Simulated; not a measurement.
# Si14Ba2, r2SCAN: a self-consistent calculation at fixed positions

Program: an electronic-structure code (development build), plane waves with its own PAW datasets. The cell is a known structure type with other elements put in, at an estimated volume. It was generated, and needn't be a real material.

## Input

Lengths are in Å, energies in eV and positions fractional. Keys for the starting density, mixing and convergence are left out.

```yaml
crystal:
  lattice:
    - [6.180869, 0.0, 0.0]
    - [-3.090435, 5.352792, 0.0]
    - [-3.090435, 1.784264, 9.039447]
  atoms:
    - { symbol: Si, position: [0.4602, 0.5398, 0.3806] }
    - { symbol: Si, position: [0.5398, 0.4602, 0.6194] }
    - { symbol: Si, position: [0.2174, 0.7826, 0.2322] }
    - { symbol: Si, position: [0.2174, 0.2026, 0.2322] }
    - { symbol: Si, position: [0.7974, 0.7826, 0.2322] }
    - { symbol: Si, position: [0.7826, 0.2174, 0.7678] }
    - { symbol: Si, position: [0.2026, 0.2174, 0.7678] }
    - { symbol: Si, position: [0.7826, 0.7974, 0.7678] }
    - { symbol: Si, position: [0.8118, 0.1882, 0.0504] }
    - { symbol: Si, position: [0.8118, 0.5732, 0.0504] }
    - { symbol: Si, position: [0.4268, 0.1882, 0.0504] }
    - { symbol: Si, position: [0.1882, 0.8118, 0.9496] }
    - { symbol: Si, position: [0.5732, 0.8118, 0.9496] }
    - { symbol: Si, position: [0.1882, 0.4268, 0.9496] }
    - { symbol: Ba, position: [0.8047, 0.1953, 0.4141] }
    - { symbol: Ba, position: [0.1953, 0.8047, 0.5859] }
kpoints:
  mp_grid: { grid: [4, 4, 2], shift: [0.0, 0.0, 0.5] }
magnetization:
  spin_polarized: false
scf:
  occupations: { method: methfessel_paxton, width: 0.0115 }
  lower_state_search: "off"
hamiltonian:
  pseudopotentials: { kind: paw }
  xc: r2scan
basis:
  ecutwfc: 500
```

## Result

- Free energy: -20869.2749 eV per cell, -1304.3297 eV per atom (its zero depends on the PAW datasets)
- Energy extrapolated to zero smearing: -20869.2748 eV per cell
- Valence electrons: 76
- k-points at the start of the run: 10
- Spin: not polarised

Electrons near each atom are the smooth valence density's integral over a sphere (radii in Å: Si 1.40, Ba 1.40). The spheres may overlap, only waves up to 11 Å⁻¹ are summed, and the values aren't ionic charges.

| Atom | Electrons |
|---|---|
| Si 1 | 3.58 |
| Si 2 | 3.58 |
| Si 3 | 3.38 |
| Si 4 | 3.39 |
| Si 5 | 3.39 |
| Si 6 | 3.38 |
| Si 7 | 3.39 |
| Si 8 | 3.39 |
| Si 9 | 3.77 |
| Si 10 | 3.78 |
| Si 11 | 3.78 |
| Si 12 | 3.77 |
| Si 13 | 3.78 |
| Si 14 | 3.78 |
| Ba 15 | 7.40 |
| Ba 16 | 7.40 |

Long-wave Fourier components of the smooth valence density, as its integral over the cell times exp(-iG·r), in electrons:

| h k l | d, Å | Re | Im |
|---|---|---|---|
| 0 0 1 | 9.039 | 2.29 | 0.00 |
| 0 1 0 | 5.252 | 2.28 | 0.00 |
| 1 0 0 | 5.252 | 2.28 | 0.00 |
| 1 -1 -1 | 5.252 | 2.27 | 0.00 |
| 0 1 1 | 4.979 | -2.95 | 0.00 |
| 1 0 -1 | 4.979 | -2.95 | 0.00 |
| 1 -1 0 | 4.979 | -2.96 | 0.00 |
| 0 0 2 | 4.520 | 3.55 | 0.00 |
| 0 1 -1 | 4.201 | 1.86 | 0.00 |
| 1 -1 -2 | 4.201 | 1.87 | 0.00 |
| 1 0 1 | 4.201 | 1.86 | 0.00 |
| 0 1 2 | 3.810 | 3.20 | 0.00 |
| 1 0 -2 | 3.810 | 3.20 | 0.00 |
| 1 -1 1 | 3.810 | 3.20 | 0.00 |

This state isn't known to be the ground state.
